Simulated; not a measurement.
# AgHg2Au, PBE: a self-consistent calculation at fixed positions

Program: an electronic-structure code (development build), plane waves with its own PAW datasets. The cell is a known structure type with other elements put in, then strained and with its atoms displaced. It was generated, and needn't be a real material.

## Input

Lengths are in Å, energies in eV and positions fractional. Keys for the starting density, mixing and convergence are left out.

```yaml
crystal:
  lattice:
    - [0.047449, 3.330984, 3.374678]
    - [3.378959, 0.029369, 3.392758]
    - [3.370007, 3.340112, 0.038321]
  atoms:
    - { symbol: Ag, position: [0.985693, 0.99557, 0.998383] }
    - { symbol: Hg, position: [0.199098, 0.27232, 0.2767] }
    - { symbol: Hg, position: [0.795834, 0.730287, 0.728347] }
    - { symbol: Au, position: [0.512701, 0.494888, 0.514046] }
kpoints:
  mp_grid: { grid: [5, 5, 5], shift: [0.5, 0.5, 0.0] }
magnetization:
  spin_polarized: false
scf:
  occupations: { method: fermi_dirac }
  lower_state_search: "off"
hamiltonian:
  pseudopotentials: { kind: paw }
  xc: pbe
basis:
  ecutwfc: 420
```

## Result

- Free energy: -48366.0165 eV per cell, -12091.5041 eV per atom (its zero depends on the PAW datasets)
- Energy extrapolated to zero smearing: -48365.9953 eV per cell
- Valence electrons: 78
- k-points at the start of the run: 63
- Spin: not polarised

Electrons near each atom are the smooth valence density's integral over a sphere (radii in Å: Ag 1.40, Hg 1.40, Au 1.40). The spheres may overlap, only waves up to 11 Å⁻¹ are summed, and the values aren't ionic charges.

| Atom | Electrons |
|---|---|
| Ag 1 | 18.09 |
| Hg 2 | 18.68 |
| Hg 3 | 18.66 |
| Au 4 | 17.88 |

Long-wave Fourier components of the smooth valence density, as its integral over the cell times exp(-iG·r), in electrons:

| h k l | d, Å | Re | Im |
|---|---|---|---|
| 1 1 1 | 3.907 | 0.02 | 3.80 |
| 0 1 0 | 3.861 | -3.28 | -0.01 |
| 0 0 1 | 3.848 | -3.80 | 1.46 |
| 1 0 0 | 3.834 | 9.43 | 2.57 |
| 1 1 0 | 3.364 | -0.48 | 0.78 |
| 0 1 1 | 3.350 | 0.30 | 0.43 |
| 1 0 1 | 3.321 | -0.70 | -0.78 |
| 1 2 1 | 2.394 | 39.1 | 0.33 |
| 1 1 2 | 2.372 | 38.5 | -1.07 |
| 2 1 1 | 2.370 | 37.5 | 0.42 |
| 0 1 -1 | 2.356 | 38.6 | 1.41 |
| 1 0 -1 | 2.354 | 36.6 | 1.44 |
| 1 -1 0 | 2.345 | 36.5 | 0.05 |
| 2 2 1 | 2.040 | 4.24 | 3.43 |

This state isn't known to be the ground state.
